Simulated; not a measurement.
# CdSiNa2S4, a composed functional: a self-consistent calculation at fixed positions

Program: an electronic-structure code (development build), plane waves with its own PAW datasets. The cell is a known structure type with other elements put in, then strained and with its atoms displaced. It was generated, and needn't be a real material.

## Input

Lengths are in Å, energies in eV and positions fractional. Keys for the starting density, mixing and convergence are left out.

```yaml
crystal:
  lattice:
    - [4.354214, 4.591201, 0.116572]
    - [4.499417, -4.734261, 0.036547]
    - [4.356455, -0.111357, -4.32065]
  atoms:
    - { symbol: Cd, position: [0.960474, 0.934385, 0.593336] }
    - { symbol: Si, position: [0.28951, 0.760272, 0.000888] }
    - { symbol: Na, position: [0.786443, 0.199477, 0.014727] }
    - { symbol: Na, position: [0.509213, 0.425024, 0.548311] }
    - { symbol: S, position: [0.6016, 0.838779, 0.946838] }
    - { symbol: S, position: [0.18423, 0.346138, 0.068836] }
    - { symbol: S, position: [0.34189, 0.084024, 0.563674] }
    - { symbol: S, position: [0.876443, 0.640697, 0.492935] }
kpoints:
  mp_grid: { grid: [4, 4, 4], shift: [0.0, 0.0, 0.5] }
magnetization:
  spin_polarized: false
scf:
  occupations: { method: fermi_dirac }
  lower_state_search: "off"
hamiltonian:
  pseudopotentials: { kind: paw }
  xc: { exchange: b88, correlation: lda }
basis:
  ecutwfc: 420
```

## Result

- Free energy: -15673.2570 eV per cell, -1959.1571 eV per atom (its zero depends on the PAW datasets)
- Energy extrapolated to zero smearing: -15673.2570 eV per cell
- Valence electrons: 66
- k-points at the start of the run: 32
- Spin: not polarised

Electrons near each atom are the smooth valence density's integral over a sphere (radii in Å: Cd 1.40, Si 1.40, Na 1.40, S 1.32). The spheres may overlap, only waves up to 11 Å⁻¹ are summed, and the values aren't ionic charges.

| Atom | Electrons |
|---|---|
| Cd 1 | 19.25 |
| Si 2 | 3.79 |
| Na 3 | 8.22 |
| Na 4 | 8.54 |
| S 5 | 6.10 |
| S 6 | 5.34 |
| S 7 | 5.46 |
| S 8 | 5.37 |

Long-wave Fourier components of the smooth valence density, as its integral over the cell times exp(-iG·r), in electrons:

| h k l | d, Å | Re | Im |
|---|---|---|---|
| 0 1 0 | 5.268 | 12.2 | -0.35 |
| 1 0 0 | 5.220 | 8.89 | 7.69 |
| 0 1 1 | 5.208 | -9.92 | 1.44 |
| 1 0 1 | 5.042 | -10.6 | 3.82 |
| 1 -1 0 | 4.660 | 17.1 | -2.81 |
| 1 1 1 | 4.423 | -12.5 | -2.97 |
| 0 0 1 | 4.395 | -11.5 | 11.6 |
| 0 2 1 | 3.261 | -28.3 | 0.66 |
| 1 -1 -1 | 3.227 | -26.5 | 10.8 |
| 1 1 0 | 3.171 | 13.7 | 9.91 |
| 1 -1 1 | 3.168 | -18.7 | 28.9 |
| 2 0 1 | 3.158 | -27.5 | -1.31 |
| 1 1 2 | 3.066 | 17.9 | -8.04 |
| 1 -2 -1 | 2.812 | -11.8 | -8.93 |

This state isn't known to be the ground state.
